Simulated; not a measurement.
# PdTl2, r2SCAN: a self-consistent calculation at fixed positions

Program: an electronic-structure code (development build), plane waves with its own PAW datasets. The system is an isolated atom, molecule or cluster in a periodic box.

## Input

Lengths are in Å, energies in eV and positions fractional. Keys for the starting density, mixing and convergence are left out.

```yaml
crystal:
  lattice:
    - [12.087764, 0.0, 0.0]
    - [0.0, 12.087764, 0.0]
    - [0.0, 0.0, 12.087764]
  atoms:
    - { symbol: Pd, position: [0.5, 0.5, 0.5] }
    - { symbol: Tl, position: [0.651633834, 0.5, 0.350938498] }
    - { symbol: Tl, position: [0.651633834, 0.5, 0.649061502] }
kpoints:
  mp_grid: { grid: [1, 1, 1], shift: [0.0, 0.0, 0.0] }
magnetization:
  spin_polarized: false
scf:
  occupations: { method: fermi_dirac }
  lower_state_search: "off"
hamiltonian:
  pseudopotentials: { kind: paw }
  xc: r2scan
basis:
  ecutwfc: 500
```

## Result

- Free energy: -29899.2741 eV per cell, -9966.4247 eV per atom (its zero depends on the PAW datasets)
- Energy extrapolated to zero smearing: -29899.2715 eV per cell
- Valence electrons: 44
- k-points at the start of the run: 1
- Spin: not polarised

Electrons near each atom are the smooth valence density's integral over a sphere (radii in Å: Pd 1.40, Tl 1.40). The spheres may overlap, only waves up to 11 Å⁻¹ are summed, and the values aren't ionic charges.

| Atom | Electrons |
|---|---|
| Pd 1 | 17.27 |
| Tl 2 | 11.24 |
| Tl 3 | 11.24 |

Long-wave Fourier components of the smooth valence density, as its integral over the cell times exp(-iG·r), in electrons:

| h k l | d, Å | Re | Im |
|---|---|---|---|
| 0 0 1 | 12.088 | -32.2 | 0.00 |
| 0 1 0 | 12.088 | -42.3 | 0.00 |
| 1 0 0 | 12.088 | -31.9 | 20.1 |
| 0 1 1 | 8.547 | 31.1 | 0.00 |
| 0 1 -1 | 8.547 | 31.1 | 0.00 |
| 1 0 1 | 8.547 | 25.3 | -11.3 |
| 1 0 -1 | 8.547 | 25.3 | -11.3 |
| 1 1 0 | 8.547 | 30.7 | -19.3 |
| 1 -1 0 | 8.547 | 30.7 | -19.3 |
| 1 1 1 | 6.979 | -24.4 | 10.9 |
| 1 1 -1 | 6.979 | -24.4 | 10.9 |
| 1 -1 1 | 6.979 | -24.4 | 10.9 |
| 1 -1 -1 | 6.979 | -24.4 | 10.9 |
| 0 0 2 | 6.044 | 9.73 | 0.00 |

This state isn't known to be the ground state.
